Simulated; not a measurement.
# Sb4Co4Si4, a composed functional: a self-consistent calculation at fixed positions

Program: an electronic-structure code (development build), plane waves with its own PAW datasets. The cell is disordered. It was generated, and needn't be a real material.

## Input

Lengths are in Å, energies in eV and positions fractional. Keys for the starting density, mixing and convergence are left out.

```yaml
crystal:
  lattice:
    - [7.083407, -0.654605, 0.280481]
    - [0.015622, 6.088071, -1.616108]
    - [0.779647, -0.304842, 4.853218]
  atoms:
    - { symbol: Sb, position: [0.2392, 0.935299, 0.110468] }
    - { symbol: Sb, position: [0.514194, 0.62808, 0.043422] }
    - { symbol: Sb, position: [0.40768, 0.099814, 0.656216] }
    - { symbol: Sb, position: [0.761081, 0.768021, 0.542394] }
    - { symbol: Co, position: [0.173589, 0.452207, 0.796367] }
    - { symbol: Co, position: [0.15261, 0.754113, 0.544295] }
    - { symbol: Co, position: [0.781212, 0.167754, 0.442845] }
    - { symbol: Co, position: [0.89693, 0.755969, 0.999321] }
    - { symbol: Si, position: [0.601114, 0.040378, 0.026837] }
    - { symbol: Si, position: [0.782259, 0.389504, 0.084235] }
    - { symbol: Si, position: [0.237266, 0.365511, 0.232225] }
    - { symbol: Si, position: [0.507677, 0.445174, 0.478114] }
kpoints:
  mp_grid: { grid: [3, 3, 4], shift: [0.5, 0.0, 0.5] }
magnetization:
  spin_polarized: false
scf:
  occupations: { method: methfessel_paxton, width: 0.01 }
  lower_state_search: "off"
hamiltonian:
  pseudopotentials: { kind: paw }
  xc: { exchange: slater, correlation: none }
basis:
  ecutwfc: 420
```

## Result

- Free energy: -47115.1159 eV per cell, -3926.2597 eV per atom (its zero depends on the PAW datasets)
- Energy extrapolated to zero smearing: -47115.1159 eV per cell
- Valence electrons: 144
- k-points at the start of the run: 18
- Spin: not polarised

Electrons near each atom are the smooth valence density's integral over a sphere (radii in Å: Sb 1.40, Co 1.39, Si 1.40). The spheres may overlap, only waves up to 11 Å⁻¹ are summed, and the values aren't ionic charges.

| Atom | Electrons |
|---|---|
| Sb 1 | 13.37 |
| Sb 2 | 13.41 |
| Sb 3 | 13.37 |
| Sb 4 | 13.38 |
| Co 5 | 16.54 |
| Co 6 | 16.58 |
| Co 7 | 16.43 |
| Co 8 | 16.66 |
| Si 9 | 3.66 |
| Si 10 | 3.44 |
| Si 11 | 3.47 |
| Si 12 | 3.76 |

Long-wave Fourier components of the smooth valence density, as its integral over the cell times exp(-iG·r), in electrons:

| h k l | d, Å | Re | Im |
|---|---|---|---|
| 1 0 0 | 6.968 | 5.13 | -6.07 |
| 0 1 0 | 5.980 | 4.40 | 26.7 |
| 1 -1 0 | 4.621 | -4.21 | -9.50 |
| 0 0 1 | 4.601 | -4.36 | 11.1 |
| 1 1 0 | 4.460 | -2.85 | 20.6 |
| 0 1 -1 | 4.328 | -14.6 | 24.2 |
| 1 0 1 | 4.207 | 13.0 | -6.11 |
| 1 -1 1 | 4.052 | 18.2 | -5.36 |
| 1 0 -1 | 3.554 | -16.3 | -11.4 |
| 2 0 0 | 3.484 | -27.9 | 0.47 |
| 1 1 -1 | 3.390 | 6.77 | 11.2 |
| 0 1 1 | 3.210 | -11.9 | 2.70 |
| 2 -1 0 | 3.058 | -16.3 | 13.7 |
| 2 0 1 | 3.058 | 29.4 | 8.78 |

This state isn't known to be the ground state.
